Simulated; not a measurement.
# CrNaH3, PBE +U with spin-orbit coupling: a self-consistent calculation at fixed positions

Program: an electronic-structure code (development build), plane waves with its own PAW datasets. The cell is a known structure type with other elements put in, at an estimated volume. It was generated, and needn't be a real material.

## Input

Lengths are in Å, energies in eV and positions fractional. Keys for the starting density, mixing and convergence are left out.

```yaml
crystal:
  lattice:
    - [3.452544, 0.0, 0.0]
    - [0.0, 3.452544, 0.0]
    - [0.0, 0.0, 3.452544]
  atoms:
    - { symbol: Cr, position: [0.0, 0.0, 0.0], spin: 3, spin_axis: [-0.92427, 0.35624, 0.13717] }
    - { symbol: Na, position: [0.5, 0.5, 0.5] }
    - { symbol: H, position: [0.5, 0.0, 0.0] }
    - { symbol: H, position: [0.0, 0.5, 0.0] }
    - { symbol: H, position: [0.0, 0.0, 0.5] }
kpoints:
  mp_grid: { grid: [5, 5, 5], shift: [0.5, 0.5, 0.5] }
magnetization:
  noncollinear: true
  spin_orbit: true
scf:
  occupations: { method: gaussian, width: 0.0156 }
hamiltonian:
  pseudopotentials: { kind: paw_fr }
  xc: pbe
  hubbard:
    sites: [{ species: Cr, l: d, u_eff: 3.79 }]
    projectors: all-electron-ortho-atomic
basis:
  ecutwfc: 420
```

## Result

- Free energy: -4909.8564 eV per cell, -981.9713 eV per atom (its zero depends on the PAW datasets)
- Energy extrapolated to zero smearing: -4909.8561 eV per cell
- Valence electrons: 26
- k-points at the start of the run: 63
- Spin: spinor wavefunctions
- Total spin moment of the cell: about (-3.7, 1.4, 0.6) μB

Electrons near each atom are the smooth valence density's integral over a sphere (radii in Å: Cr 1.40, Na 1.40, H 0.66). The spheres may overlap, only waves up to 11 Å⁻¹ are summed, and the values aren't ionic charges. The spin moments are the program's own, under a smooth weight round each atom that overlaps its neighbours', so an atom can show some of a neighbour's spin and they needn't add up to the total.

| Atom | Electrons | Spin moment (x, y, z), μB |
|---|---|---|
| Cr 1 | 13.72 | -3.05, 1.18, 0.45 |
| Na 2 | 8.45 | -0.08, 0.03, 0.01 |
| H 3 | 0.75 | -0.78, 0.30, 0.12 |
| H 4 | 0.75 | -0.78, 0.30, 0.12 |
| H 5 | 0.75 | -0.78, 0.30, 0.12 |

Eigenvalues of the Hubbard occupation matrices (spin and orbital together):

- Cr 1 3d: 0.01 0.01 0.01 0.23 0.23 0.75 0.80 0.99 0.99 0.99

Long-wave Fourier components of the smooth valence density, as its integral over the cell times exp(-iG·r), in electrons:

| h k l | d, Å | Re | Im |
|---|---|---|---|
| 0 0 1 | 3.453 | 4.01 | 0.00 |
| 0 1 0 | 3.453 | 4.01 | 0.00 |
| 1 0 0 | 3.453 | 4.01 | 0.00 |
| 0 1 1 | 2.441 | 13.5 | 0.00 |
| 0 1 -1 | 2.441 | 13.5 | 0.00 |
| 1 0 1 | 2.441 | 13.5 | 0.00 |
| 1 0 -1 | 2.441 | 13.5 | 0.00 |
| 1 1 0 | 2.441 | 13.5 | 0.00 |
| 1 -1 0 | 2.441 | 13.5 | 0.00 |
| 1 1 1 | 1.993 | -0.10 | 0.00 |
| 1 1 -1 | 1.993 | -0.10 | 0.00 |
| 1 -1 1 | 1.993 | -0.10 | 0.00 |
| 1 -1 -1 | 1.993 | -0.10 | 0.00 |
| 0 0 2 | 1.726 | 11.5 | 0.00 |

This state isn't known to be the ground state.
